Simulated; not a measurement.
# S4BiOs3, r2SCAN: a self-consistent calculation at fixed positions

Program: an electronic-structure code (development build), plane waves with its own PAW datasets. The cell is a known structure type with other elements put in, at an estimated volume. It was generated, and needn't be a real material.

## Input

Lengths are in Å, energies in eV and positions fractional. Keys for the starting density, mixing and convergence are left out.

```yaml
crystal:
  lattice:
    - [0.0, 5.511028, 0.0]
    - [5.511028, 0.0, 0.0]
    - [2.755514, 2.755514, -5.501368]
  atoms:
    - { symbol: S, position: [0.61685, 0.61685, 0.25784] }
    - { symbol: S, position: [0.38315, 0.87469, 0.74216] }
    - { symbol: S, position: [0.12531, 0.12531, 0.25784] }
    - { symbol: S, position: [0.87469, 0.38315, 0.74216] }
    - { symbol: Bi, position: [0.0, 0.0, 0.0] }
    - { symbol: Os, position: [0.25, 0.75, 0.5] }
    - { symbol: Os, position: [0.75, 0.25, 0.5] }
    - { symbol: Os, position: [0.5, 0.5, 0.0] }
kpoints:
  mp_grid: { grid: [4, 4, 3], shift: [0.0, 0.0, 0.0] }
magnetization:
  spin_polarized: false
scf:
  occupations: { method: methfessel_paxton, width: 0.0144 }
  lower_state_search: "off"
hamiltonian:
  pseudopotentials: { kind: paw }
  xc: r2scan
basis:
  ecutwfc: 500
```

## Result

- Free energy: -50221.8922 eV per cell, -6277.7365 eV per atom (its zero depends on the PAW datasets)
- Energy extrapolated to zero smearing: -50221.8921 eV per cell
- Valence electrons: 87
- k-points at the start of the run: 17
- Spin: not polarised

Electrons near each atom are the smooth valence density's integral over a sphere (radii in Å: S 1.32, Bi 1.40, Os 1.40). The spheres may overlap, only waves up to 11 Å⁻¹ are summed, and the values aren't ionic charges.

| Atom | Electrons |
|---|---|
| S 1 | 5.69 |
| S 2 | 5.69 |
| S 3 | 5.69 |
| S 4 | 5.69 |
| Bi 5 | 13.06 |
| Os 6 | 14.86 |
| Os 7 | 14.86 |
| Os 8 | 14.80 |

Long-wave Fourier components of the smooth valence density, as its integral over the cell times exp(-iG·r), in electrons:

| h k l | d, Å | Re | Im |
|---|---|---|---|
| 0 0 1 | 5.501 | -2.34 | 0.00 |
| 0 1 0 | 4.928 | -1.76 | 0.00 |
| 0 1 1 | 4.928 | -1.76 | 0.00 |
| 1 0 0 | 4.928 | -1.76 | 0.00 |
| 1 0 1 | 4.928 | -1.76 | 0.00 |
| 1 1 1 | 3.897 | -1.41 | 0.00 |
| 1 -1 0 | 3.897 | -1.41 | 0.00 |
| 1 1 0 | 3.180 | 37.1 | -11.3 |
| 1 1 2 | 3.180 | 37.1 | 11.3 |
| 1 -1 1 | 3.180 | 37.1 | -11.3 |
| 1 -1 -1 | 3.180 | 37.1 | 11.3 |
| 0 1 2 | 3.053 | -1.03 | 0.00 |
| 0 1 -1 | 3.053 | -1.03 | 0.00 |
| 1 0 2 | 3.053 | -1.03 | 0.00 |

This state isn't known to be the ground state.
